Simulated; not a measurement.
# F6Br2, Hartree-Fock: a self-consistent calculation at fixed positions

Program: an electronic-structure code (development build), plane waves with its own PAW datasets. The cell is strained, with displaced atoms. It was generated, and needn't be a real material.

## Input

Lengths are in Å, energies in eV and positions fractional. Keys for the starting density, mixing and convergence are left out.

```yaml
crystal:
  lattice:
    - [2.634592, 3.682324, 0.075639]
    - [2.514366, -3.59485, -0.15836]
    - [0.103094, -0.212186, -6.944517]
  atoms:
    - { symbol: F, position: [0.066367, 0.900577, 0.028871] }
    - { symbol: F, position: [0.858233, 0.127743, 0.555931] }
    - { symbol: F, position: [0.568337, 0.437475, 0.759309] }
    - { symbol: F, position: [0.442024, 0.528431, 0.285749] }
    - { symbol: F, position: [0.200252, 0.787652, 0.691968] }
    - { symbol: F, position: [0.807403, 0.301961, 0.154008] }
    - { symbol: Br, position: [0.32559, 0.661183, 0.937148] }
    - { symbol: Br, position: [0.690952, 0.376166, 0.432158] }
kpoints:
  mp_grid: { grid: [3, 3, 2], shift: [0, 0, 0] }
magnetization:
  spin_polarized: false
scf:
  occupations: { method: fermi_dirac }
hamiltonian:
  pseudopotentials: { kind: paw }
  xc: hf
basis:
  ecutwfc: 420
```

## Result

The hybrid ran on the mesh above. Its free energy and density were then corrected to a 4×4×3 mesh, by adding the change that a PBE run showed between the two meshes.

- Free energy: -10267.5133 eV per cell, -1283.4392 eV per atom (its zero depends on the PAW datasets)
- Valence electrons: 56
- k-points at the start of the run: 10
- Spin: not polarised

Electrons near each atom are the smooth valence density's integral over a sphere (radii in Å: F 0.96, Br 1.40). The spheres may overlap, only waves up to 11 Å⁻¹ are summed, and the values aren't ionic charges.

| Atom | Electrons |
|---|---|
| F 1 | 6.68 |
| F 2 | 6.87 |
| F 3 | 6.75 |
| F 4 | 6.89 |
| F 5 | 6.66 |
| F 6 | 6.65 |
| Br 7 | 5.73 |
| Br 8 | 6.81 |

Long-wave Fourier components of the smooth valence density, as its integral over the cell times exp(-iG·r), in electrons:

| h k l | d, Å | Re | Im |
|---|---|---|---|
| 0 0 1 | 6.931 | 0.71 | 1.87 |
| 1 0 0 | 4.269 | -1.04 | 2.87 |
| 0 1 0 | 4.131 | -7.72 | -1.58 |
| 1 0 -1 | 3.652 | -2.49 | -6.44 |
| 0 1 1 | 3.650 | -5.72 | 10.3 |
| 1 -1 0 | 3.632 | -2.41 | -3.69 |
| 1 0 1 | 3.618 | 8.58 | -6.09 |
| 0 0 2 | 3.466 | -3.37 | -7.37 |
| 0 1 -1 | 3.455 | 7.06 | 2.26 |
| 1 -1 -1 | 3.304 | -4.36 | -3.62 |
| 1 -1 1 | 3.136 | 5.93 | -6.73 |
| 0 1 2 | 2.740 | 11.2 | -8.31 |
| 1 0 -2 | 2.704 | 9.41 | 12.9 |
| 1 0 2 | 2.677 | 16.4 | -7.78 |

This state isn't known to be the ground state.
